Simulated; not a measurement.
# Pt2CdSr2, r2SCAN0: a self-consistent calculation at fixed positions

Program: an electronic-structure code (development build), plane waves with its own PAW datasets. The cell is strained, with displaced atoms. It was generated, and needn't be a real material.

## Input

Lengths are in Å, energies in eV and positions fractional. Keys for the starting density, mixing and convergence are left out.

```yaml
crystal:
  lattice:
    - [-2.243771, 2.902445, 4.476711]
    - [4.514618, 0.001247, 0.012632]
    - [2.245395, 2.935245, -4.497095]
  atoms:
    - { symbol: Pt, position: [0.73438, 0.508474, 0.740299] }
    - { symbol: Pt, position: [0.273244, 0.509098, 0.274954] }
    - { symbol: Cd, position: [0.992863, 0.014729, 0.980068] }
    - { symbol: Sr, position: [0.710609, 0.196612, 0.312469] }
    - { symbol: Sr, position: [0.313228, 0.791426, 0.712339] }
kpoints:
  mp_grid: { grid: [2, 3, 2], shift: [0, 0, 0] }
magnetization:
  spin_polarized: false
scf:
  occupations: { method: cold, width: 0.0204 }
hamiltonian:
  pseudopotentials: { kind: paw }
  xc: r2scan0
basis:
  ecutwfc: 500
```

## Result

The hybrid ran on the mesh above. Its free energy and density were then corrected to a 4×5×4 mesh, by adding the change that an r2SCAN run showed between the two meshes.

- Free energy: -40448.1231 eV per cell, -8089.6246 eV per atom (its zero depends on the PAW datasets)
- Valence electrons: 76
- k-points at the start of the run: 8
- Spin: not polarised

Electrons near each atom are the smooth valence density's integral over a sphere (radii in Å: Pt 1.40, Cd 1.40, Sr 1.40). The spheres may overlap, only waves up to 11 Å⁻¹ are summed, and the values aren't ionic charges.

| Atom | Electrons |
|---|---|
| Pt 1 | 17.10 |
| Pt 2 | 17.06 |
| Cd 3 | 18.92 |
| Sr 4 | 8.09 |
| Sr 5 | 8.09 |

Long-wave Fourier components of the smooth valence density, as its integral over the cell times exp(-iG·r), in electrons:

| h k l | d, Å | Re | Im |
|---|---|---|---|
| 0 0 1 | 4.911 | 9.22 | 2.63 |
| 1 0 0 | 4.880 | 8.82 | 1.17 |
| 1 0 -1 | 4.493 | 34.5 | -0.67 |
| 0 1 0 | 4.043 | -7.85 | 0.18 |
| 1 -1 -1 | 4.025 | -7.23 | -2.12 |
| 0 1 1 | 3.572 | 6.57 | 0.66 |
| 1 -1 0 | 3.570 | 6.75 | 3.38 |
| 1 0 1 | 2.919 | 1.23 | 2.37 |
| 0 1 -1 | 2.807 | 21.7 | -2.01 |
| 1 1 0 | 2.796 | 22.2 | -1.07 |
| 1 -1 -2 | 2.796 | 21.4 | -0.91 |
| 2 -1 -1 | 2.783 | 22.1 | 0.16 |
| 1 0 -2 | 2.673 | 16.7 | -2.12 |
| 2 0 -1 | 2.658 | 16.2 | -0.90 |

This state isn't known to be the ground state.
